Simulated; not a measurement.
# C2PtK2H4SeNa2, PBE: a self-consistent calculation at fixed positions

Program: an electronic-structure code (development build), plane waves with its own PAW datasets. The cell is a stack of two films. It was generated, and needn't be a real material.

## Input

Lengths are in Å, energies in eV and positions fractional. Keys for the starting density, mixing and convergence are left out.

```yaml
crystal:
  lattice:
    - [5.219829, -0.002794, 0.002242]
    - [-2.487155, -4.58186, -0.004328]
    - [0.004446, 0.007356, 10.346731]
  atoms:
    - { symbol: C, position: [0.412756, 0.431855, 0.252547] }
    - { symbol: C, position: [0.390537, 0.450707, 0.352228] }
    - { symbol: Pt, position: [0.414338, 0.46517, 0.06228] }
    - { symbol: K, position: [0.123423, 0.815375, 0.188184] }
    - { symbol: K, position: [0.749098, 0.138289, 0.398603] }
    - { symbol: H, position: [0.713678, 0.548367, 0.82925] }
    - { symbol: H, position: [0.324404, 0.168524, 0.83109] }
    - { symbol: H, position: [0.136354, 0.32887, 0.635451] }
    - { symbol: H, position: [0.578294, 0.734171, 0.640193] }
    - { symbol: Se, position: [0.46305, 0.483854, 0.741422] }
    - { symbol: Na, position: [0.083273, 0.783558, 0.628353] }
    - { symbol: Na, position: [0.794379, 0.106989, 0.832957] }
kpoints:
  mp_grid: { grid: [4, 4, 2], shift: [0.0, 0.5, 0.5] }
magnetization:
  spin_polarized: false
scf:
  occupations: { method: methfessel_paxton, width: 0.0843 }
  lower_state_search: "off"
hamiltonian:
  pseudopotentials: { kind: paw }
  xc: pbe
basis:
  ecutwfc: 420
```

## Result

- Free energy: -24599.1461 eV per cell, -2049.9288 eV per atom (its zero depends on the PAW datasets)
- Energy extrapolated to zero smearing: -24599.1461 eV per cell
- Valence electrons: 82
- k-points at the start of the run: 16
- Spin: not polarised

Electrons near each atom are the smooth valence density's integral over a sphere (radii in Å: C 1.06, Pt 1.40, K 1.40, H 0.66, Se 1.40, Na 1.40). The spheres may overlap, only waves up to 11 Å⁻¹ are summed, and the values aren't ionic charges.

| Atom | Electrons |
|---|---|
| C 1 | 4.92 |
| C 2 | 4.75 |
| Pt 3 | 16.96 |
| K 4 | 7.85 |
| K 5 | 7.82 |
| H 6 | 0.73 |
| H 7 | 0.65 |
| H 8 | 0.63 |
| H 9 | 0.71 |
| Se 10 | 15.43 |
| Na 11 | 8.17 |
| Na 12 | 8.18 |

Long-wave Fourier components of the smooth valence density, as its integral over the cell times exp(-iG·r), in electrons:

| h k l | d, Å | Re | Im |
|---|---|---|---|
| 0 0 1 | 10.347 | 7.20 | 5.94 |
| 0 0 2 | 5.173 | -15.7 | -8.40 |
| 1 0 0 | 4.589 | -18.1 | -9.11 |
| 0 1 0 | 4.583 | -19.9 | -3.71 |
| 1 -1 0 | 4.482 | 22.0 | 5.92 |
| 1 0 1 | 4.195 | -17.2 | -7.31 |
| 1 0 -1 | 4.195 | -3.78 | -4.01 |
| 0 1 -1 | 4.193 | -9.89 | -1.79 |
| 0 1 1 | 4.188 | -10.3 | -5.00 |
| 1 -1 1 | 4.115 | 9.98 | 8.43 |
| 1 -1 -1 | 4.111 | 15.0 | -0.40 |
| 0 0 3 | 3.449 | 4.15 | -19.3 |
| 1 0 2 | 3.433 | -17.5 | 0.23 |
| 0 1 -2 | 3.433 | -14.3 | -14.7 |

This state isn't known to be the ground state.
